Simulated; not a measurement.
# Bi8Rh4, r2SCAN: a self-consistent calculation at fixed positions

Program: an electronic-structure code (development build), plane waves with its own PAW datasets. The cell matches entry 2101560 of the Crystallography Open Database, at 1.034 times its volume per atom.

## Input

Lengths are in Å, energies in eV and positions fractional. Keys for the starting density, mixing and convergence are left out.

```yaml
crystal:
  lattice:
    - [6.81973016, 0.0, 0.0]
    - [-1.9347179, 6.84170743, 0.0]
    - [-1.33071211, -2.26866521, 6.6458943]
  atoms:
    - { symbol: Bi, position: [0.24723, 0.68827, 0.00784] }
    - { symbol: Bi, position: [0.75277, 0.31173, 0.99216] }
    - { symbol: Bi, position: [0.23212, 0.16575, 0.95263] }
    - { symbol: Bi, position: [0.76788, 0.83425, 0.04737] }
    - { symbol: Bi, position: [0.27644, 0.06318, 0.48397] }
    - { symbol: Bi, position: [0.72356, 0.93682, 0.51603] }
    - { symbol: Bi, position: [0.25658, 0.54572, 0.46177] }
    - { symbol: Bi, position: [0.74342, 0.45428, 0.53823] }
    - { symbol: Rh, position: [0.45646, 0.90388, 0.78148] }
    - { symbol: Rh, position: [0.54354, 0.09612, 0.21852] }
    - { symbol: Rh, position: [0.45738, 0.46189, 0.78452] }
    - { symbol: Rh, position: [0.54262, 0.53811, 0.21548] }
kpoints:
  mp_grid: { grid: [3, 3, 3], shift: [0.5, 0.5, 0.0] }
magnetization:
  spin_polarized: false
scf:
  occupations: { method: fermi_dirac }
  lower_state_search: "off"
hamiltonian:
  pseudopotentials: { kind: paw }
  xc: r2scan
basis:
  ecutwfc: 500
```

## Result

- Free energy: -124951.9896 eV per cell, -10412.6658 eV per atom (its zero depends on the PAW datasets)
- Energy extrapolated to zero smearing: -124951.9375 eV per cell
- Valence electrons: 188
- k-points at the start of the run: 14
- Spin: not polarised

Electrons near each atom are the smooth valence density's integral over a sphere (radii in Å: Bi 1.40, Rh 1.40). The spheres may overlap, only waves up to 11 Å⁻¹ are summed, and the values aren't ionic charges.

| Atom | Electrons |
|---|---|
| Bi 1 | 12.85 |
| Bi 2 | 12.85 |
| Bi 3 | 12.84 |
| Bi 4 | 12.84 |
| Bi 5 | 12.81 |
| Bi 6 | 12.81 |
| Bi 7 | 12.84 |
| Bi 8 | 12.84 |
| Rh 9 | 16.30 |
| Rh 10 | 16.30 |
| Rh 11 | 16.31 |
| Rh 12 | 16.31 |

Long-wave Fourier components of the smooth valence density, as its integral over the cell times exp(-iG·r), in electrons:

| h k l | d, Å | Re | Im |
|---|---|---|---|
| 0 0 1 | 6.646 | 12.3 | 0.00 |
| 0 1 0 | 6.475 | -2.26 | 0.00 |
| 1 0 0 | 6.310 | -60.7 | 0.00 |
| 0 1 -1 | 5.636 | 3.18 | 0.00 |
| 1 -1 0 | 5.547 | 0.79 | 0.00 |
| 1 0 -1 | 5.371 | -16.8 | 0.00 |
| 1 -1 1 | 4.335 | -3.85 | 0.00 |
| 1 -1 -1 | 4.186 | 3.33 | 0.00 |
| 1 1 -1 | 4.084 | -5.03 | 0.00 |
| 1 0 1 | 4.054 | 8.19 | 0.00 |
| 0 1 1 | 4.032 | -0.63 | 0.00 |
| 1 1 0 | 3.909 | 4.20 | 0.00 |
| 0 1 -2 | 3.442 | -1.99 | 0.00 |
| 1 -2 0 | 3.379 | 8.91 | 0.00 |

This state isn't known to be the ground state.
